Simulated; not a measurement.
# Ni3B2Ce, PBE: a self-consistent calculation at fixed positions

Program: an electronic-structure code (development build), plane waves with its own PAW datasets. The cell is a known structure type with other elements put in, then strained and with its atoms displaced. It was generated, and needn't be a real material.

## Input

Lengths are in Å, energies in eV and positions fractional. Keys for the starting density, mixing and convergence are left out.

```yaml
crystal:
  lattice:
    - [5.36367, 0.100614, -0.005503]
    - [-2.594701, 4.608324, 0.128937]
    - [-0.003099, 0.082043, 3.144834]
  atoms:
    - { symbol: Ni, position: [0.93201, 0.462087, 0.472443] }
    - { symbol: Ni, position: [0.450458, 0.952502, 0.486044] }
    - { symbol: Ni, position: [0.488524, 0.518305, 0.461125] }
    - { symbol: B, position: [0.371004, 0.63799, 0.018139] }
    - { symbol: B, position: [0.686248, 0.364997, 0.985369] }
    - { symbol: Ce, position: [0.030209, 0.004449, 0.972876] }
kpoints:
  mp_grid: { grid: [4, 4, 6], shift: [0.0, 0.0, 0.5] }
magnetization:
  spin_polarized: false
scf:
  occupations: { method: fermi_dirac }
  lower_state_search: "off"
hamiltonian:
  pseudopotentials: { kind: paw }
  xc: pbe
basis:
  ecutwfc: 420
```

## Result

- Free energy: -24407.3100 eV per cell, -4067.8850 eV per atom (its zero depends on the PAW datasets)
- Energy extrapolated to zero smearing: -24407.1653 eV per cell
- Valence electrons: 72
- k-points at the start of the run: 48
- Spin: not polarised

Electrons near each atom are the smooth valence density's integral over a sphere (radii in Å: Ni 1.38, B 1.15, Ce 1.40). The spheres may overlap, only waves up to 11 Å⁻¹ are summed, and the values aren't ionic charges.

| Atom | Electrons |
|---|---|
| Ni 1 | 17.95 |
| Ni 2 | 17.75 |
| Ni 3 | 18.30 |
| B 4 | 3.03 |
| B 5 | 2.80 |
| Ce 6 | 9.43 |

Long-wave Fourier components of the smooth valence density, as its integral over the cell times exp(-iG·r), in electrons:

| h k l | d, Å | Re | Im |
|---|---|---|---|
| 1 0 0 | 4.722 | -11.2 | -0.47 |
| 0 1 0 | 4.651 | -11.1 | 2.57 |
| 1 -1 0 | 4.571 | -9.37 | -1.27 |
| 0 0 1 | 3.141 | -33.3 | -6.24 |
| 1 1 0 | 2.729 | -1.99 | -17.3 |
| 2 -1 0 | 2.680 | -5.32 | -8.76 |
| 0 1 1 | 2.670 | 14.9 | 2.51 |
| 1 0 1 | 2.645 | 15.5 | 1.94 |
| 1 -2 0 | 2.642 | -6.29 | -1.64 |
| 1 -1 -1 | 2.625 | 15.1 | -1.00 |
| 1 0 -1 | 2.587 | 14.7 | -3.61 |
| 1 -1 1 | 2.554 | 15.7 | 0.51 |
| 0 1 -1 | 2.541 | 13.6 | -6.86 |
| 2 0 0 | 2.361 | 30.9 | 16.9 |

This state isn't known to be the ground state.
